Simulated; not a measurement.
# Bi2Cl4Cu2S2, a composed functional: a self-consistent calculation at fixed positions

Program: an electronic-structure code (development build), plane waves with its own PAW datasets. The cell is strained, with displaced atoms. It was generated, and needn't be a real material.

## Input

Lengths are in Å, energies in eV and positions fractional. Keys for the starting density, mixing and convergence are left out.

```yaml
crystal:
  lattice:
    - [3.885547, 0.020377, -0.016296]
    - [1.909952, -6.433929, 0.016911]
    - [0.035297, 0.033697, -8.349806]
  atoms:
    - { symbol: Bi, position: [0.353973, 0.376834, 0.753354] }
    - { symbol: Bi, position: [0.68148, 0.597918, 0.258231] }
    - { symbol: Cl, position: [0.357488, 0.277126, 0.449063] }
    - { symbol: Cl, position: [0.639208, 0.695142, 0.955874] }
    - { symbol: Cl, position: [0.606462, 0.723954, 0.546453] }
    - { symbol: Cl, position: [0.323324, 0.269145, 0.107464] }
    - { symbol: Cu, position: [0.002266, 0.957282, 0.502842] }
    - { symbol: Cu, position: [0.954381, 0.06651, 0.022186] }
    - { symbol: S, position: [0.027286, 0.088726, 0.772641] }
    - { symbol: S, position: [0.974686, 0.920243, 0.261858] }
kpoints:
  mp_grid: { grid: [3, 2, 1], shift: [0, 0, 0] }
magnetization:
  spin_polarized: false
scf:
  occupations: { method: fermi_dirac }
hamiltonian:
  pseudopotentials: { kind: paw }
  xc: { exchange: pbe, correlation: pbe, exx: { coeff: 0.295 } }
basis:
  ecutwfc: 420
```

## Result

The hybrid ran on the mesh above. Its free energy and density were then corrected to a 5×3×2 mesh, by adding the change that a PBE run showed between the two meshes.

- Free energy: -44175.5326 eV per cell, -4417.5533 eV per atom (its zero depends on the PAW datasets)
- Valence electrons: 108
- k-points at the start of the run: 4
- Spin: not polarised

Electrons near each atom are the smooth valence density's integral over a sphere (radii in Å: Bi 1.40, Cl 1.28, Cu 1.40, S 1.32). The spheres may overlap, only waves up to 11 Å⁻¹ are summed, and the values aren't ionic charges.

| Atom | Electrons |
|---|---|
| Bi 1 | 12.57 |
| Bi 2 | 12.58 |
| Cl 3 | 6.24 |
| Cl 4 | 6.24 |
| Cl 5 | 6.33 |
| Cl 6 | 6.29 |
| Cu 7 | 18.77 |
| Cu 8 | 18.83 |
| S 9 | 5.45 |
| S 10 | 5.55 |

Long-wave Fourier components of the smooth valence density, as its integral over the cell times exp(-iG·r), in electrons:

| h k l | d, Å | Re | Im |
|---|---|---|---|
| 0 0 1 | 8.349 | -1.22 | -4.72 |
| 0 1 0 | 6.444 | 18.1 | -4.50 |
| 0 1 -1 | 5.121 | -11.0 | -10.7 |
| 0 1 1 | 5.082 | 8.90 | -12.7 |
| 0 0 2 | 4.175 | 17.5 | -3.82 |
| 1 0 0 | 3.731 | 17.2 | 4.01 |
| 1 1 0 | 3.709 | 22.5 | -0.17 |
| 0 1 -2 | 3.516 | 37.5 | 6.42 |
| 0 1 2 | 3.491 | 31.2 | -2.67 |
| 1 0 1 | 3.419 | 12.8 | 1.41 |
| 1 1 1 | 3.397 | -9.05 | -6.41 |
| 1 0 -1 | 3.393 | -10.6 | 7.77 |
| 1 1 -1 | 3.383 | 9.43 | -7.17 |
| 0 2 0 | 3.222 | 14.8 | -4.59 |

This state isn't known to be the ground state.
